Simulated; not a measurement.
# Al4P4O16, r2SCAN: a self-consistent calculation at fixed positions

Program: an electronic-structure code (development build), plane waves with its own PAW datasets. The cell is strained, with displaced atoms. It was generated, and needn't be a real material. It carries a charge of +2 e.

## Input

Lengths are in Å, energies in eV and positions fractional. Keys for the starting density, mixing and convergence are left out.

```yaml
crystal:
  lattice:
    - [-7.398023, 2.465062, 3.400443]
    - [4.891367, 0.022456, 6.694773]
    - [0.006143, 4.932241, 0.011987]
  atoms:
    - { symbol: Al, position: [0.998845, 0.00587, 0.993375] }
    - { symbol: Al, position: [0.000509, 0.496822, 0.468369] }
    - { symbol: Al, position: [0.504093, 0.754638, 0.769041] }
    - { symbol: Al, position: [0.49595, 0.254569, 0.260074] }
    - { symbol: P, position: [0.367018, 0.558013, 0.332676] }
    - { symbol: P, position: [0.376482, 0.057532, 0.789401] }
    - { symbol: P, position: [0.866079, 0.304283, 0.070068] }
    - { symbol: P, position: [0.884686, 0.82029, 0.5532] }
    - { symbol: O, position: [0.444138, 0.905969, 0.016934] }
    - { symbol: O, position: [0.436046, 0.417663, 0.522627] }
    - { symbol: O, position: [0.931063, 0.155852, 0.262405] }
    - { symbol: O, position: [0.934325, 0.661287, 0.766234] }
    - { symbol: O, position: [0.30877, 0.710383, 0.608688] }
    - { symbol: O, position: [0.322523, 0.21743, 0.093981] }
    - { symbol: O, position: [0.804128, 0.956409, 0.837371] }
    - { symbol: O, position: [0.822814, 0.462904, 0.341126] }
    - { symbol: O, position: [0.198659, 0.533917, 0.172915] }
    - { symbol: O, position: [0.198437, 0.031909, 0.662288] }
    - { symbol: O, position: [0.690476, 0.793754, 0.417688] }
    - { symbol: O, position: [0.700022, 0.281318, 0.889688] }
    - { symbol: O, position: [0.045373, 0.324817, 0.744349] }
    - { symbol: O, position: [0.042483, 0.844093, 0.236001] }
    - { symbol: O, position: [0.562467, 0.593598, 0.981046] }
    - { symbol: O, position: [0.552085, 0.094054, 0.475105] }
kpoints:
  mp_grid: { grid: [3, 3, 4], shift: [0.0, 0.0, 0.0] }
magnetization:
  spin_polarized: false
scf:
  occupations: { method: fermi_dirac, width: 0.0516 }
  lower_state_search: "off"
hamiltonian:
  pseudopotentials: { kind: paw }
  xc: r2scan
total_charge: 2
basis:
  ecutwfc: 500
```

## Result

- Free energy: -14296.8334 eV per cell, -595.7014 eV per atom (its zero depends on the PAW datasets)
- Energy extrapolated to zero smearing: -14296.7313 eV per cell
- Valence electrons: 126
- k-points at the start of the run: 19
- Spin: not polarised

Electrons near each atom are the smooth valence density's integral over a sphere (radii in Å: Al 1.40, P 1.39, O 0.95). The spheres may overlap, only waves up to 11 Å⁻¹ are summed, and the values aren't ionic charges.

| Atom | Electrons |
|---|---|
| Al 1 | 2.62 |
| Al 2 | 2.82 |
| Al 3 | 2.88 |
| Al 4 | 2.69 |
| P 5 | 5.20 |
| P 6 | 5.09 |
| P 7 | 5.25 |
| P 8 | 5.37 |
| O 9 | 5.56 |
| O 10 | 5.62 |
| O 11 | 5.62 |
| O 12 | 5.50 |
| O 13 | 5.50 |
| O 14 | 5.50 |
| O 15 | 5.52 |
| O 16 | 5.61 |
| O 17 | 5.62 |
| O 18 | 5.60 |
| O 19 | 5.49 |
| O 20 | 5.48 |
| O 21 | 5.50 |
| O 22 | 5.65 |
| O 23 | 5.46 |
| O 24 | 5.61 |

Long-wave Fourier components of the smooth valence density, as the integral over the cell of the density times exp(-iG·r), in electrons:

| h k l | d, Å | Re | Im |
|---|---|---|---|
| 0 1 0 | 8.124 | 1.07 | -0.02 |
| 1 0 0 | 7.979 | -0.15 | 1.26 |
| 1 -1 0 | 6.363 | -0.08 | 1.37 |
| 1 1 0 | 5.197 | 0.14 | 0.83 |
| 1 0 1 | 4.713 | -0.12 | -0.11 |
| 0 0 1 | 4.711 | -0.93 | 0.78 |
| 0 1 1 | 4.194 | -0.44 | 0.53 |
| 1 -1 1 | 4.176 | 0.61 | 0.72 |
| 0 2 0 | 4.062 | -0.45 | 0.49 |
| 2 0 0 | 3.989 | 3.72 | 14.0 |
| 1 1 1 | 3.985 | 5.92 | -12.2 |
| 0 1 -1 | 3.966 | 4.08 | -12.1 |
| 1 -2 0 | 3.953 | 3.72 | -11.6 |
| 2 -1 0 | 3.902 | -0.50 | -1.01 |

This state isn't known to be the ground state.
